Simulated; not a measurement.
# Tm2Cl2Ga4H4, PBE: a self-consistent calculation at fixed positions

Program: an electronic-structure code (development build), plane waves with its own PAW datasets. The cell is a known structure type with other elements put in, then strained and with its atoms displaced. It was generated, and needn't be a real material.

## Input

Lengths are in Å, energies in eV and positions fractional. Keys for the starting density, mixing and convergence are left out.

```yaml
crystal:
  lattice:
    - [6.816868, 0.077846, 0.046802]
    - [0.044854, 3.900741, 0.034403]
    - [-1.915915, 0.038339, 6.981714]
  atoms:
    - { symbol: Tm, position: [0.265374, 0.266707, 0.116487] }
    - { symbol: Tm, position: [0.722271, 0.763284, 0.900802] }
    - { symbol: Cl, position: [0.237814, 0.745765, 0.420402] }
    - { symbol: Cl, position: [0.775391, 0.214529, 0.588897] }
    - { symbol: Ga, position: [0.118297, 0.736982, 0.895835] }
    - { symbol: Ga, position: [0.907502, 0.236166, 0.099014] }
    - { symbol: H, position: [0.139761, 0.744276, 0.766828] }
    - { symbol: H, position: [0.887787, 0.265547, 0.251646] }
    - { symbol: Ga, position: [0.530989, 0.725369, 0.152932] }
    - { symbol: Ga, position: [0.442873, 0.224501, 0.846637] }
    - { symbol: H, position: [0.651993, 0.747407, 0.305754] }
    - { symbol: H, position: [0.344697, 0.227378, 0.69896] }
kpoints:
  mp_grid: { grid: [3, 5, 3], shift: [0.5, 0.5, 0.0] }
magnetization:
  spin_polarized: false
scf:
  occupations: { method: fermi_dirac, width: 0.1274 }
  lower_state_search: "off"
hamiltonian:
  pseudopotentials: { kind: paw }
  xc: pbe
basis:
  ecutwfc: 420
```

## Result

- Free energy: -43160.2963 eV per cell, -3596.6914 eV per atom (its zero depends on the PAW datasets)
- Energy extrapolated to zero smearing: -43159.8570 eV per cell
- Valence electrons: 116
- k-points at the start of the run: 23
- Spin: not polarised

Electrons near each atom are the smooth valence density's integral over a sphere (radii in Å: Tm 1.40, Cl 1.28, Ga 1.40, H 0.66). The spheres may overlap, only waves up to 11 Å⁻¹ are summed, and the values aren't ionic charges.

| Atom | Electrons |
|---|---|
| Tm 1 | 21.43 |
| Tm 2 | 21.32 |
| Cl 3 | 6.16 |
| Cl 4 | 6.15 |
| Ga 5 | 12.92 |
| Ga 6 | 12.91 |
| H 7 | 1.43 |
| H 8 | 0.98 |
| Ga 9 | 12.74 |
| Ga 10 | 12.81 |
| H 11 | 0.90 |
| H 12 | 1.06 |

Long-wave Fourier components of the smooth valence density, as its integral over the cell times exp(-iG·r), in electrons:

| h k l | d, Å | Re | Im |
|---|---|---|---|
| 0 0 1 | 6.994 | 54.4 | -1.11 |
| 1 0 0 | 6.585 | -7.90 | -3.80 |
| 1 0 -1 | 5.565 | 11.4 | -0.18 |
| 1 0 1 | 4.275 | -16.0 | -1.35 |
| 0 1 0 | 3.900 | 0.64 | 0.07 |
| 0 0 2 | 3.497 | 8.35 | -0.71 |
| 1 0 -2 | 3.483 | 19.7 | 5.55 |
| 0 1 1 | 3.431 | -13.4 | 5.10 |
| 1 1 0 | 3.395 | -18.5 | 1.12 |
| 0 1 -1 | 3.381 | 11.8 | -3.42 |
| 2 0 -1 | 3.328 | -12.5 | -0.06 |
| 1 -1 0 | 3.317 | 18.4 | 7.27 |
| 2 0 0 | 3.292 | -19.5 | 0.04 |
| 1 1 -1 | 3.207 | -2.90 | 1.92 |

This state isn't known to be the ground state.
